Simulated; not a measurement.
# Cs3Si4, a composed functional: a self-consistent calculation at fixed positions

Program: an electronic-structure code (development build), plane waves with its own PAW datasets. The cell is a known structure type with other elements put in, at an estimated volume. It was generated, and needn't be a real material.

## Input

Lengths are in Å, energies in eV and positions fractional. Keys for the starting density, mixing and convergence are left out.

```yaml
crystal:
  lattice:
    - [0.0, 0.0, 4.34881]
    - [4.571114, 0.0, 0.0]
    - [2.285557, 9.725774, -2.174405]
  atoms:
    - { symbol: Cs, position: [0.5, 0.0, 0.0] }
    - { symbol: Si, position: [0.375, 0.625, 0.75] }
    - { symbol: Si, position: [0.625, 0.375, 0.25] }
    - { symbol: Cs, position: [0.18, 0.82, 0.36] }
    - { symbol: Cs, position: [0.82, 0.18, 0.64] }
    - { symbol: Si, position: [0.944, 0.556, 0.888] }
    - { symbol: Si, position: [0.056, 0.444, 0.112] }
kpoints:
  mp_grid: { grid: [4, 4, 2], shift: [0.5, 0.5, 0.0] }
magnetization:
  spin_polarized: false
scf:
  occupations: { method: gaussian, width: 0.1804 }
  lower_state_search: "off"
hamiltonian:
  pseudopotentials: { kind: paw }
  xc: { exchange: { pbe: 0.64, rpbe: 0.36 }, correlation: pbe }
basis:
  ecutwfc: 420
```

## Result

- Free energy: -19566.4380 eV per cell, -2795.2054 eV per atom (its zero depends on the PAW datasets)
- Energy extrapolated to zero smearing: -19566.4033 eV per cell
- Valence electrons: 43
- k-points at the start of the run: 16
- Spin: not polarised

Electrons near each atom are the smooth valence density's integral over a sphere (radii in Å: Cs 1.40, Si 1.40). The spheres may overlap, only waves up to 11 Å⁻¹ are summed, and the values aren't ionic charges.

| Atom | Electrons |
|---|---|
| Cs 1 | 6.82 |
| Si 2 | 3.15 |
| Si 3 | 3.15 |
| Cs 4 | 6.75 |
| Cs 5 | 6.75 |
| Si 6 | 3.45 |
| Si 7 | 3.45 |

Long-wave Fourier components of the smooth valence density, as its integral over the cell times exp(-iG·r), in electrons:

| h k l | d, Å | Re | Im |
|---|---|---|---|
| 0 0 1 | 9.726 | 3.35 | 0.00 |
| 0 0 2 | 4.863 | -0.70 | 0.00 |
| 0 1 0 | 4.450 | 2.30 | 0.00 |
| 0 1 1 | 4.450 | 2.30 | 0.00 |
| 1 0 0 | 4.244 | 0.14 | 0.00 |
| 1 0 -1 | 4.244 | 0.14 | 0.00 |
| 0 1 2 | 3.736 | -3.20 | 0.00 |
| 0 1 -1 | 3.736 | -3.20 | 0.00 |
| 1 0 1 | 3.612 | -7.76 | 0.00 |
| 1 0 -2 | 3.612 | -7.76 | 0.00 |
| 0 0 3 | 3.242 | 8.35 | 0.00 |
| 1 1 0 | 3.151 | 3.33 | 0.00 |
| 1 -1 -1 | 3.151 | 3.33 | 0.00 |
| 1 1 1 | 2.997 | -8.62 | 0.00 |

This state isn't known to be the ground state.
